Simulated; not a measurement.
# Ti2O4Tl2, BLYP +U with spin-orbit coupling: a self-consistent calculation at fixed positions

Program: an electronic-structure code (development build), plane waves with its own PAW datasets. The cell is a known structure type with other elements put in, at an estimated volume. It was generated, and needn't be a real material.

## Input

Lengths are in Å, energies in eV and positions fractional. Keys for the starting density, mixing and convergence are left out.

```yaml
crystal:
  lattice:
    - [5.613637, 0.0, 0.0]
    - [-2.806819, 4.861556, 0.0]
    - [0.0, -3.241034, 4.927993]
  atoms:
    - { symbol: Ti, position: [0.372, 0.744, 0.116], spin: 1, spin_axis: [0.40628, -0.60027, 0.68892] }
    - { symbol: Ti, position: [0.628, 0.256, 0.884], spin: 1, spin_axis: [0.40628, -0.60027, 0.68892] }
    - { symbol: O, position: [0.5, 0.0, 0.5] }
    - { symbol: O, position: [0.5, 0.0, 0.0] }
    - { symbol: O, position: [0.0, 0.5, 0.0] }
    - { symbol: O, position: [0.5, 0.5, 0.0] }
    - { symbol: Tl, position: [0.124, 0.248, 0.372] }
    - { symbol: Tl, position: [0.876, 0.752, 0.628] }
kpoints:
  mp_grid: { grid: [4, 5, 4], shift: [0.5, 0.5, 0.5] }
magnetization:
  noncollinear: true
  spin_orbit: true
scf:
  occupations: { method: cold, width: 0.0866 }
hamiltonian:
  pseudopotentials: { kind: paw_fr }
  xc: blyp
  hubbard:
    projectors: all-electron-ortho-atomic
    sites: [{ species: Ti, l: d, u_eff: 1.82 }]
basis:
  ecutwfc: 420
```

## Result

- Free energy: -30308.7164 eV per cell, -3788.5895 eV per atom (its zero depends on the PAW datasets)
- Energy extrapolated to zero smearing: -30308.7181 eV per cell
- Valence electrons: 74
- k-points at the start of the run: 40
- Spin: spinor wavefunctions, with every site's spin moment under 0.01 μB

Electrons near each atom are the smooth valence density's integral over a sphere (radii in Å: Ti 1.40, O 0.95, Tl 1.40). The spheres may overlap, only waves up to 11 Å⁻¹ are summed, and the values aren't ionic charges.

| Atom | Electrons |
|---|---|
| Ti 1 | 13.14 |
| Ti 2 | 13.14 |
| O 3 | 5.71 |
| O 4 | 5.91 |
| O 5 | 5.91 |
| O 6 | 5.91 |
| Tl 7 | 11.27 |
| Tl 8 | 11.27 |

Eigenvalues of the Hubbard occupation matrices (spin and orbital together):

- Ti 1 3d: 0.20 0.20 0.20 0.21 0.25 0.25 0.27 0.27 0.28 0.28
- Ti 2 3d: 0.20 0.20 0.20 0.21 0.25 0.25 0.27 0.27 0.28 0.28

Long-wave Fourier components of the smooth valence density, as its integral over the cell times exp(-iG·r), in electrons:

| h k l | d, Å | Re | Im |
|---|---|---|---|
| 0 0 1 | 4.928 | 11.1 | 0.00 |
| 0 1 -1 | 4.618 | -9.78 | 0.00 |
| 1 -1 0 | 4.618 | -9.78 | 0.00 |
| 1 0 0 | 4.618 | -9.77 | 0.00 |
| 0 1 0 | 4.062 | -0.39 | 0.00 |
| 1 -1 1 | 4.062 | -0.39 | 0.00 |
| 1 0 -1 | 4.062 | -0.38 | 0.00 |
| 1 -1 -1 | 2.942 | -27.6 | 0.00 |
| 1 0 1 | 2.942 | -27.6 | 0.00 |
| 0 1 -2 | 2.942 | -27.6 | 0.00 |
| 1 -2 1 | 2.807 | 26.4 | 0.00 |
| 1 1 -1 | 2.807 | 26.5 | 0.00 |
| 2 -1 0 | 2.807 | 26.4 | 0.00 |
| 0 1 1 | 2.526 | -8.16 | 0.00 |

This state isn't known to be the ground state.
